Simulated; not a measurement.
# Y4Pd4Pb2, a composed functional: a self-consistent calculation at fixed positions

Program: an electronic-structure code (development build), plane waves with its own PAW datasets. The cell matches entry 1532869 of the Crystallography Open Database, at 1.033 times its volume per atom.

## Input

Lengths are in Å, energies in eV and positions fractional. Keys for the starting density, mixing and convergence are left out.

```yaml
crystal:
  lattice:
    - [7.80952182, 0.0, 0.0]
    - [0.0, 7.80952182, 0.0]
    - [0.0, 0.0, 3.71756366]
  atoms:
    - { symbol: "Y", position: [0.1734, 0.6734, 0.5] }
    - { symbol: "Y", position: [0.3266, 0.1734, 0.5] }
    - { symbol: "Y", position: [0.8266, 0.3266, 0.5] }
    - { symbol: "Y", position: [0.6734, 0.8266, 0.5] }
    - { symbol: Pd, position: [0.3749, 0.8749, 0.0] }
    - { symbol: Pd, position: [0.1251, 0.3749, 0.0] }
    - { symbol: Pd, position: [0.6251, 0.1251, 0.0] }
    - { symbol: Pd, position: [0.8749, 0.6251, 0.0] }
    - { symbol: Pb, position: [0.0, 0.0, 0.0] }
    - { symbol: Pb, position: [0.5, 0.5, 0.0] }
kpoints:
  mp_grid: { grid: [3, 3, 5], shift: [0.0, 0.0, 0.0] }
magnetization:
  spin_polarized: false
scf:
  occupations: { method: fermi_dirac }
  lower_state_search: "off"
hamiltonian:
  pseudopotentials: { kind: paw }
  xc: { exchange: pbe, correlation: pbe }
basis:
  ecutwfc: 420
```

## Result

- Free energy: -67107.1938 eV per cell, -6710.7194 eV per atom (its zero depends on the PAW datasets)
- Energy extrapolated to zero smearing: -67107.0662 eV per cell
- Valence electrons: 144
- k-points at the start of the run: 9
- Spin: not polarised

Electrons near each atom are the smooth valence density's integral over a sphere (radii in Å: Y 1.40, Pd 1.40, Pb 1.40). The spheres may overlap, only waves up to 11 Å⁻¹ are summed, and the values aren't ionic charges.

| Atom | Electrons |
|---|---|
| Y 1 | 8.88 |
| Y 2 | 8.88 |
| Y 3 | 8.88 |
| Y 4 | 8.88 |
| Pd 5 | 17.36 |
| Pd 6 | 17.36 |
| Pd 7 | 17.36 |
| Pd 8 | 17.36 |
| Pb 9 | 12.09 |
| Pb 10 | 12.09 |

Long-wave Fourier components of the smooth valence density, as its integral over the cell times exp(-iG·r), in electrons:

| h k l | d, Å | Re | Im |
|---|---|---|---|
| 1 1 0 | 5.522 | -16.0 | 0.00 |
| 1 -1 0 | 5.522 | -16.0 | 0.00 |
| 0 2 0 | 3.905 | 3.39 | 0.00 |
| 2 0 0 | 3.905 | 3.39 | 0.00 |
| 0 0 1 | 3.718 | 46.3 | 0.00 |
| 1 2 0 | 3.493 | 18.9 | 0.00 |
| 1 -2 0 | 3.493 | -18.9 | 0.00 |
| 2 1 0 | 3.493 | -18.9 | 0.00 |
| 2 -1 0 | 3.493 | 18.9 | 0.00 |
| 1 1 1 | 3.084 | -3.76 | 0.00 |
| 1 1 -1 | 3.084 | -3.76 | 0.00 |
| 1 -1 1 | 3.084 | -3.76 | 0.00 |
| 1 -1 -1 | 3.084 | -3.76 | 0.00 |
| 2 2 0 | 2.761 | 19.9 | 0.00 |

This state isn't known to be the ground state.
